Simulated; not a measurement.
# Ti2Cl4, PBE: a self-consistent calculation at fixed positions

Program: an electronic-structure code (development build), plane waves with its own PAW datasets. The cell is a known structure type with other elements put in, at an estimated volume. It was generated, and needn't be a real material.

## Input

Lengths are in Å, energies in eV and positions fractional. Keys for the starting density, mixing and convergence are left out.

```yaml
crystal:
  lattice:
    - [6.05938712, 0.0, 0.0]
    - [0.0, 6.05938712, 0.0]
    - [0.0, 0.0, 3.98314828]
  atoms:
    - { symbol: Ti, position: [0.0, 0.0, 0.0], spin: 2.0 }
    - { symbol: Ti, position: [0.5, 0.5, 0.5], spin: 2.0 }
    - { symbol: Cl, position: [0.304, 0.304, 0.0] }
    - { symbol: Cl, position: [0.696, 0.696, 0.0] }
    - { symbol: Cl, position: [0.804, 0.196, 0.5] }
    - { symbol: Cl, position: [0.196, 0.804, 0.5] }
kpoints:
  mp_grid: { grid: [3, 3, 5], shift: [0.0, 0.0, 0.5] }
magnetization:
  spin_polarized: true
scf:
  occupations: { method: fermi_dirac, width: 0.0645 }
hamiltonian:
  pseudopotentials: { kind: paw }
  xc: pbe
basis:
  ecutwfc: 420
```

## Result

- Free energy: -9325.2779 eV per cell, -1554.2130 eV per atom (its zero depends on the PAW datasets)
- Energy extrapolated to zero smearing: -9325.2432 eV per cell
- Valence electrons: 52
- k-points at the start of the run: 9
- Spin: collinear
- Total spin moment of the cell: about 4.0 μB

Electrons near each atom are the smooth valence density's integral over a sphere (radii in Å: Ti 1.40, Cl 1.28). The spheres may overlap, only waves up to 11 Å⁻¹ are summed, and the values aren't ionic charges. The spin moments are the program's own, from other spheres that don't overlap.

| Atom | Electrons | Spin moment, μB |
|---|---|---|
| Ti 1 | 10.63 | 1.56 |
| Ti 2 | 10.63 | 1.56 |
| Cl 3 | 6.25 | -0.01 |
| Cl 4 | 6.25 | -0.01 |
| Cl 5 | 6.25 | -0.01 |
| Cl 6 | 6.25 | -0.01 |

Long-wave Fourier components of the smooth valence density, as its integral over the cell times exp(-iG·r), in electrons:

| h k l | d, Å | Re | Im |
|---|---|---|---|
| 1 1 0 | 4.285 | 20.2 | 0.00 |
| 1 -1 0 | 4.285 | 20.2 | 0.00 |
| 0 1 1 | 3.328 | 10.3 | 0.00 |
| 0 1 -1 | 3.328 | 10.3 | 0.00 |
| 1 0 1 | 3.328 | 10.3 | 0.00 |
| 1 0 -1 | 3.328 | 10.3 | 0.00 |
| 0 2 0 | 3.030 | 3.78 | 0.00 |
| 2 0 0 | 3.030 | 3.78 | 0.00 |
| 1 1 1 | 2.917 | -12.0 | 0.00 |
| 1 1 -1 | 2.917 | -12.0 | 0.00 |
| 1 -1 1 | 2.917 | 12.0 | 0.00 |
| 1 -1 -1 | 2.917 | 12.0 | 0.00 |
| 1 2 0 | 2.710 | 7.09 | 0.00 |
| 1 -2 0 | 2.710 | -7.09 | 0.00 |

This state isn't known to be the ground state.
